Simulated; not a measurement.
# Cu2O6C2H4, a composed functional: a self-consistent calculation at fixed positions

Program: an electronic-structure code (development build), plane waves with its own PAW datasets. The cell is strained, with displaced atoms. It was generated, and needn't be a real material.

## Input

Lengths are in Å, energies in eV and positions fractional. Keys for the starting density, mixing and convergence are left out.

```yaml
crystal:
  lattice:
    - [3.224805, 0.007108, -0.018651]
    - [0.012958, 5.918289, 0.028449]
    - [-1.508177, 0.030742, 7.137355]
  atoms:
    - { symbol: Cu, position: [0.498873, 0.501175, 0.502958] }
    - { symbol: Cu, position: [0.498857, 0.000526, 0.498574] }
    - { symbol: O, position: [0.102627, 0.747087, 0.43902] }
    - { symbol: O, position: [0.90836, 0.251344, 0.561428] }
    - { symbol: O, position: [0.424571, 0.444556, 0.229011] }
    - { symbol: O, position: [0.579243, 0.943606, 0.773142] }
    - { symbol: O, position: [0.580254, 0.556294, 0.773719] }
    - { symbol: O, position: [0.422156, 0.054868, 0.229808] }
    - { symbol: C, position: [0.420104, 0.248201, 0.158403] }
    - { symbol: C, position: [0.578247, 0.746749, 0.849686] }
    - { symbol: H, position: [0.401545, 0.246756, 0.000932] }
    - { symbol: H, position: [0.596355, 0.747346, 0.000768] }
    - { symbol: H, position: [0.041395, 0.748506, 0.316489] }
    - { symbol: H, position: [0.948393, 0.245501, 0.683358] }
kpoints:
  mp_grid: { grid: [6, 3, 3], shift: [0.5, 0.0, 0.0] }
magnetization:
  spin_polarized: false
scf:
  occupations: { method: fermi_dirac }
  lower_state_search: "off"
hamiltonian:
  pseudopotentials: { kind: paw }
  xc: { exchange: r2scan, correlation: pbe }
basis:
  ecutwfc: 500
```

## Result

- Free energy: -17235.9245 eV per cell, -1231.1375 eV per atom (its zero depends on the PAW datasets)
- Energy extrapolated to zero smearing: -17235.8062 eV per cell
- Valence electrons: 86
- k-points at the start of the run: 27
- Spin: not polarised

Electrons near each atom are the smooth valence density's integral over a sphere (radii in Å: Cu 1.40, O 0.95, C 1.06, H 0.66). The spheres may overlap, only waves up to 11 Å⁻¹ are summed, and the values aren't ionic charges.

| Atom | Electrons |
|---|---|
| Cu 1 | 18.96 |
| Cu 2 | 18.90 |
| O 3 | 5.98 |
| O 4 | 5.97 |
| O 5 | 5.97 |
| O 6 | 5.95 |
| O 7 | 5.99 |
| O 8 | 6.01 |
| C 9 | 5.49 |
| C 10 | 5.44 |
| H 11 | 0.83 |
| H 12 | 0.88 |
| H 13 | 1.35 |
| H 14 | 1.35 |

Long-wave Fourier components of the smooth valence density, as its integral over the cell times exp(-iG·r), in electrons:

| h k l | d, Å | Re | Im |
|---|---|---|---|
| 0 0 1 | 7.128 | -38.2 | 0.07 |
| 0 1 0 | 5.918 | -0.16 | 0.15 |
| 0 1 1 | 4.575 | -6.64 | -0.36 |
| 0 1 -1 | 4.532 | 6.74 | 0.59 |
| 0 0 2 | 3.564 | 18.3 | 0.10 |
| 1 0 0 | 3.151 | -42.1 | -0.31 |
| 1 0 -1 | 3.139 | 29.0 | 0.48 |
| 0 1 2 | 3.066 | -13.0 | 0.95 |
| 0 1 -2 | 3.040 | 12.7 | -0.47 |
| 0 2 0 | 2.959 | 27.2 | -0.57 |
| 1 1 0 | 2.789 | -0.22 | -0.35 |
| 1 1 -1 | 2.776 | -17.9 | -0.32 |
| 1 -1 0 | 2.774 | 0.09 | 0.17 |
| 1 -1 -1 | 2.771 | 18.1 | -0.66 |

This state isn't known to be the ground state.
